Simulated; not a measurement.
# Sr2P2Si2S8, r2SCAN: a self-consistent calculation at fixed positions

Program: an electronic-structure code (development build), plane waves with its own PAW datasets. The cell is a known structure type with other elements put in, at an estimated volume. It was generated, and needn't be a real material.

## Input

Lengths are in Å, energies in eV and positions fractional. Keys for the starting density, mixing and convergence are left out.

```yaml
crystal:
  lattice:
    - [-10.227596, 0.0, 0.0]
    - [0.0, -5.050634, 3.168067]
    - [0.0, 5.050634, 3.168067]
  atoms:
    - { symbol: Sr, position: [0.0, 0.0, 0.0] }
    - { symbol: Sr, position: [0.5, 0.0, 0.0] }
    - { symbol: P, position: [0.25, 0.61211, 0.27383] }
    - { symbol: P, position: [0.75, 0.27383, 0.61211] }
    - { symbol: Si, position: [0.25, 0.2701, 0.7057] }
    - { symbol: Si, position: [0.75, 0.7057, 0.2701] }
    - { symbol: S, position: [0.5834, 0.9133, 0.4641] }
    - { symbol: S, position: [0.4166, 0.4641, 0.9133] }
    - { symbol: S, position: [0.9166, 0.9133, 0.4641] }
    - { symbol: S, position: [0.0834, 0.4641, 0.9133] }
    - { symbol: S, position: [0.25, 0.9147, 0.7091] }
    - { symbol: S, position: [0.75, 0.7091, 0.9147] }
    - { symbol: S, position: [0.25, 0.1958, 0.3282] }
    - { symbol: S, position: [0.75, 0.3282, 0.1958] }
kpoints:
  mp_grid: { grid: [2, 4, 4], shift: [0.0, 0.5, 0.5] }
magnetization:
  spin_polarized: false
scf:
  occupations: { method: fermi_dirac }
  lower_state_search: "off"
hamiltonian:
  pseudopotentials: { kind: paw }
  xc: r2scan
basis:
  ecutwfc: 500
```

## Result

- Free energy: -17164.4465 eV per cell, -1226.0319 eV per atom (its zero depends on the PAW datasets)
- Energy extrapolated to zero smearing: -17164.3448 eV per cell
- Valence electrons: 86
- k-points at the start of the run: 12
- Spin: not polarised

Electrons near each atom are the smooth valence density's integral over a sphere (radii in Å: Sr 1.40, P 1.39, Si 1.40, S 1.32). The spheres may overlap, only waves up to 11 Å⁻¹ are summed, and the values aren't ionic charges.

| Atom | Electrons |
|---|---|
| Sr 1 | 7.98 |
| Sr 2 | 7.98 |
| P 3 | 4.03 |
| P 4 | 4.03 |
| Si 5 | 4.16 |
| Si 6 | 4.16 |
| S 7 | 5.40 |
| S 8 | 5.40 |
| S 9 | 5.40 |
| S 10 | 5.40 |
| S 11 | 5.49 |
| S 12 | 5.49 |
| S 13 | 5.42 |
| S 14 | 5.42 |

Long-wave Fourier components of the smooth valence density, as its integral over the cell times exp(-iG·r), in electrons:

| h k l | d, Å | Re | Im |
|---|---|---|---|
| 0 0 1 | 5.368 | 11.7 | -0.12 |
| 0 1 0 | 5.368 | 11.7 | -0.12 |
| 2 0 0 | 5.114 | -6.54 | 0.00 |
| 0 1 -1 | 5.051 | -2.42 | 0.00 |
| 1 0 1 | 4.753 | 4.63 | -1.19 |
| 1 0 -1 | 4.753 | -4.63 | -1.19 |
| 1 1 0 | 4.753 | -4.63 | 1.19 |
| 1 -1 0 | 4.753 | 4.63 | 1.19 |
| 1 1 -1 | 4.529 | -2.60 | 0.00 |
| 1 -1 1 | 4.529 | 2.60 | 0.00 |
| 2 0 1 | 3.703 | 12.1 | 3.12 |
| 2 0 -1 | 3.703 | 12.1 | -3.12 |
| 2 1 0 | 3.703 | 12.1 | 3.12 |
| 2 -1 0 | 3.703 | 12.1 | -3.12 |

This state isn't known to be the ground state.
